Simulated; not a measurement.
# P2Tl2O8, a composed functional: a self-consistent calculation at fixed positions

Program: an electronic-structure code (development build), plane waves with its own PAW datasets. The cell is a known structure type with other elements put in, at an estimated volume, with no exact symmetry. It was generated, and needn't be a real material.

## Input

Lengths are in Å, energies in eV and positions fractional. Keys for the starting density, mixing and convergence are left out.

```yaml
crystal:
  lattice:
    - [2.62208838, 3.97781973, -0.01738759]
    - [2.73212346, -4.05193203, -0.01746884]
    - [0.04568546, -7.109e-05, -7.01564122]
  atoms:
    - { symbol: P, position: [0.355411, 0.626295, 0.747775] }
    - { symbol: P, position: [0.649883, 0.357543, 0.24001] }
    - { symbol: Tl, position: [0.023554, 0.002997, 0.994999] }
    - { symbol: Tl, position: [0.999091, 0.986948, 0.499587] }
    - { symbol: O, position: [0.703633, 0.768388, 0.733793] }
    - { symbol: O, position: [0.302775, 0.239623, 0.242371] }
    - { symbol: O, position: [0.764171, 0.704579, 0.26085] }
    - { symbol: O, position: [0.22469, 0.283807, 0.746391] }
    - { symbol: O, position: [0.244787, 0.765839, 0.931566] }
    - { symbol: O, position: [0.749775, 0.241698, 0.428695] }
    - { symbol: O, position: [0.758164, 0.237066, 0.064733] }
    - { symbol: O, position: [0.252083, 0.767919, 0.572414] }
kpoints:
  mp_grid: { grid: [4, 4, 3], shift: [0.5, 0.0, 0.0] }
magnetization:
  spin_polarized: false
scf:
  occupations: { method: fermi_dirac }
  lower_state_search: "off"
hamiltonian:
  pseudopotentials: { kind: paw }
  xc: { exchange: pbe, correlation: vwn5 }
basis:
  ecutwfc: 420
```

## Result

- Free energy: -29223.2865 eV per cell, -2435.2739 eV per atom (its zero depends on the PAW datasets)
- Energy extrapolated to zero smearing: -29223.2865 eV per cell
- Valence electrons: 84
- k-points at the start of the run: 24
- Spin: not polarised

Electrons near each atom are the smooth valence density's integral over a sphere (radii in Å: P 1.39, Tl 1.40, O 0.95). The spheres may overlap, only waves up to 11 Å⁻¹ are summed, and the values aren't ionic charges.

| Atom | Electrons |
|---|---|
| P 1 | 9.02 |
| P 2 | 9.40 |
| Tl 3 | 11.58 |
| Tl 4 | 11.52 |
| O 5 | 5.96 |
| O 6 | 5.96 |
| O 7 | 5.90 |
| O 8 | 5.94 |
| O 9 | 5.93 |
| O 10 | 5.89 |
| O 11 | 5.94 |
| O 12 | 5.95 |

Long-wave Fourier components of the smooth valence density, as its integral over the cell times exp(-iG·r), in electrons:

| h k l | d, Å | Re | Im |
|---|---|---|---|
| 0 0 1 | 7.015 | -0.54 | 0.42 |
| 0 1 0 | 4.511 | 15.1 | 0.26 |
| 1 0 0 | 4.398 | 13.4 | -1.10 |
| 1 -1 0 | 4.014 | 14.6 | -1.94 |
| 0 1 1 | 3.813 | -12.0 | -1.08 |
| 0 1 -1 | 3.776 | 12.2 | -2.83 |
| 1 0 1 | 3.744 | 12.8 | -1.39 |
| 1 0 -1 | 3.708 | -12.0 | -2.72 |
| 0 0 2 | 3.508 | 4.92 | -0.69 |
| 1 -1 1 | 3.484 | -11.1 | -0.24 |
| 1 -1 -1 | 3.483 | 9.48 | -0.84 |
| 0 1 2 | 2.784 | 16.7 | 0.63 |
| 1 0 2 | 2.757 | 15.2 | 0.25 |
| 0 1 -2 | 2.755 | 16.5 | 0.29 |

This state isn't known to be the ground state.
